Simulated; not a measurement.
# Y2Ge2Nb2, r2SCAN: a self-consistent calculation at fixed positions

Program: an electronic-structure code (development build), plane waves with its own PAW datasets. The cell is a known structure type with other elements put in, at an estimated volume. It was generated, and needn't be a real material.

## Input

Lengths are in Å, energies in eV and positions fractional. Keys for the starting density, mixing and convergence are left out.

```yaml
crystal:
  lattice:
    - [4.10643577, 0.0, 0.0]
    - [2.05321738, -5.29221667, 0.0]
    - [0.0, 0.0, -5.84435068]
  atoms:
    - { symbol: "Y", position: [0.3099, 0.3802, 0.75] }
    - { symbol: "Y", position: [0.6901, 0.6198, 0.25] }
    - { symbol: Ge, position: [0.6058, 0.7884, 0.75] }
    - { symbol: Ge, position: [0.3942, 0.2116, 0.25] }
    - { symbol: Nb, position: [0.0, 0.0, 0.0] }
    - { symbol: Nb, position: [0.0, 0.0, 0.5] }
kpoints:
  mp_grid: { grid: [5, 4, 3], shift: [0.5, 0.0, 0.5] }
magnetization:
  spin_polarized: false
scf:
  occupations: { method: fermi_dirac }
  lower_state_search: "off"
hamiltonian:
  pseudopotentials: { kind: paw }
  xc: r2scan
basis:
  ecutwfc: 500
```

## Result

- Free energy: -25455.7440 eV per cell, -4242.6240 eV per atom (its zero depends on the PAW datasets)
- Energy extrapolated to zero smearing: -25455.6493 eV per cell
- Valence electrons: 76
- k-points at the start of the run: 22
- Spin: not polarised

Electrons near each atom are the smooth valence density's integral over a sphere (radii in Å: Y 1.40, Ge 1.40, Nb 1.40). The spheres may overlap, only waves up to 11 Å⁻¹ are summed, and the values aren't ionic charges.

| Atom | Electrons |
|---|---|
| Y 1 | 8.90 |
| Y 2 | 8.90 |
| Ge 3 | 13.25 |
| Ge 4 | 13.25 |
| Nb 5 | 11.34 |
| Nb 6 | 11.34 |

Long-wave Fourier components of the smooth valence density, as its integral over the cell times exp(-iG·r), in electrons:

| h k l | d, Å | Re | Im |
|---|---|---|---|
| 0 1 0 | 5.292 | 14.4 | 0.00 |
| 0 1 1 | 3.923 | -12.2 | 0.00 |
| 0 1 -1 | 3.923 | 12.2 | 0.00 |
| 1 0 0 | 3.828 | -5.10 | 0.00 |
| 1 1 0 | 3.828 | -5.11 | 0.00 |
| 1 0 1 | 3.203 | -2.04 | 0.00 |
| 1 0 -1 | 3.203 | 2.04 | 0.00 |
| 1 1 1 | 3.203 | 2.04 | 0.00 |
| 1 1 -1 | 3.203 | -2.04 | 0.00 |
| 0 0 2 | 2.922 | -16.4 | 0.00 |
| 1 2 0 | 2.676 | 27.4 | 0.00 |
| 1 -1 0 | 2.676 | 27.4 | 0.00 |
| 0 2 0 | 2.646 | -3.87 | 0.00 |
| 0 1 2 | 2.558 | 13.0 | 0.00 |

This state isn't known to be the ground state.
